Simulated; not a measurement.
# N4C2Li4H12Co2Mg4, PBE: a self-consistent calculation at fixed positions

Program: an electronic-structure code (development build), plane waves with its own PAW datasets. The cell is a stack of two films. It was generated, and needn't be a real material.

## Input

Lengths are in Å, energies in eV and positions fractional. Keys for the starting density, mixing and convergence are left out.

```yaml
crystal:
  lattice:
    - [4.124883, 0.009347, 0.003314]
    - [2.07226, 4.315125, 0.018765]
    - [0.011964, 0.058793, 14.822104]
  atoms:
    - { symbol: "N", position: [0.526768, 0.493359, 0.142909] }
    - { symbol: "N", position: [0.671923, 0.180945, 0.375217] }
    - { symbol: "N", position: [0.727193, 0.01508, 0.081765] }
    - { symbol: "N", position: [0.927536, 0.709066, 0.303826] }
    - { symbol: C, position: [0.660604, 0.246936, 0.106756] }
    - { symbol: C, position: [0.75921, 0.94319, 0.336449] }
    - { symbol: Li, position: [0.931715, 0.675656, 0.167255] }
    - { symbol: Li, position: [0.086769, 0.369021, 0.39427] }
    - { symbol: Li, position: [0.371583, 0.811005, 0.05903] }
    - { symbol: Li, position: [0.515638, 0.520222, 0.269666] }
    - { symbol: H, position: [0.186444, 0.315017, 0.528271] }
    - { symbol: H, position: [0.536659, 0.615481, 0.779879] }
    - { symbol: H, position: [0.872004, 0.457982, 0.649271] }
    - { symbol: H, position: [0.214981, 0.800868, 0.896836] }
    - { symbol: H, position: [0.875307, 0.990025, 0.648777] }
    - { symbol: H, position: [0.217327, 0.31655, 0.903879] }
    - { symbol: H, position: [0.219183, 0.810419, 0.529267] }
    - { symbol: H, position: [0.522101, 0.147502, 0.776604] }
    - { symbol: H, position: [0.385522, 0.965192, 0.639971] }
    - { symbol: H, position: [0.710321, 0.322322, 0.904594] }
    - { symbol: H, position: [0.730821, 0.289598, 0.521723] }
    - { symbol: H, position: [0.071213, 0.608795, 0.775418] }
    - { symbol: Co, position: [0.064065, 0.128747, 0.59168] }
    - { symbol: Co, position: [0.370516, 0.470269, 0.847839] }
    - { symbol: Mg, position: [0.383136, 0.463376, 0.650045] }
    - { symbol: Mg, position: [0.697479, 0.81425, 0.89975] }
    - { symbol: Mg, position: [0.719857, 0.803235, 0.525222] }
    - { symbol: Mg, position: [0.040791, 0.135742, 0.772724] }
kpoints:
  mp_grid: { grid: [5, 4, 2], shift: [0.5, 0.5, 0.0] }
magnetization:
  spin_polarized: false
scf:
  occupations: { method: fermi_dirac, width: 0.0137 }
  lower_state_search: "off"
hamiltonian:
  pseudopotentials: { kind: paw }
  xc: pbe
basis:
  ecutwfc: 420
```

## Result

- Free energy: -20998.8466 eV per cell, -749.9588 eV per atom (its zero depends on the PAW datasets)
- Energy extrapolated to zero smearing: -20998.8456 eV per cell
- Valence electrons: 126
- k-points at the start of the run: 20
- Spin: not polarised

Electrons near each atom are the smooth valence density's integral over a sphere (radii in Å: N 1.02, C 1.06, Li 1.40, H 0.66, Co 1.39, Mg 1.40). The spheres may overlap, only waves up to 11 Å⁻¹ are summed, and the values aren't ionic charges.

| Atom | Electrons |
|---|---|
| N 1 | 5.51 |
| N 2 | 5.42 |
| N 3 | 5.68 |
| N 4 | 5.57 |
| C 5 | 5.96 |
| C 6 | 5.79 |
| Li 7 | 3.27 |
| Li 8 | 3.00 |
| Li 9 | 3.19 |
| Li 10 | 3.22 |
| H 11 | 0.71 |
| H 12 | 0.70 |
| H 13 | 0.68 |
| H 14 | 0.69 |
| H 15 | 0.73 |
| H 16 | 0.75 |
| H 17 | 0.67 |
| H 18 | 0.67 |
| H 19 | 0.78 |
| H 20 | 0.69 |
| H 21 | 0.64 |
| H 22 | 0.70 |
| Co 23 | 17.96 |
| Co 24 | 17.87 |
| Mg 25 | 9.01 |
| Mg 26 | 8.92 |
| Mg 27 | 8.92 |
| Mg 28 | 8.99 |

Long-wave Fourier components of the smooth valence density, as its integral over the cell times exp(-iG·r), in electrons:

| h k l | d, Å | Re | Im |
|---|---|---|---|
| 0 0 1 | 14.822 | -7.53 | 26.8 |
| 0 0 2 | 7.411 | -3.30 | -1.96 |
| 0 0 3 | 4.941 | -14.4 | 16.1 |
| 0 1 0 | 4.310 | -2.23 | -6.84 |
| 0 1 1 | 4.148 | -0.07 | 5.67 |
| 0 1 -1 | 4.130 | -23.2 | 11.4 |
| 0 1 2 | 3.739 | 5.82 | -4.41 |
| 1 1 0 | 3.727 | 10.3 | 11.8 |
| 1 0 0 | 3.714 | -2.77 | 4.59 |
| 0 1 -2 | 3.713 | 24.0 | 16.4 |
| 0 0 4 | 3.705 | -33.6 | -28.4 |
| 1 1 1 | 3.619 | 12.3 | 19.4 |
| 1 1 -1 | 3.611 | -3.68 | 4.84 |
| 1 0 -1 | 3.605 | -40.2 | -1.13 |

This state isn't known to be the ground state.
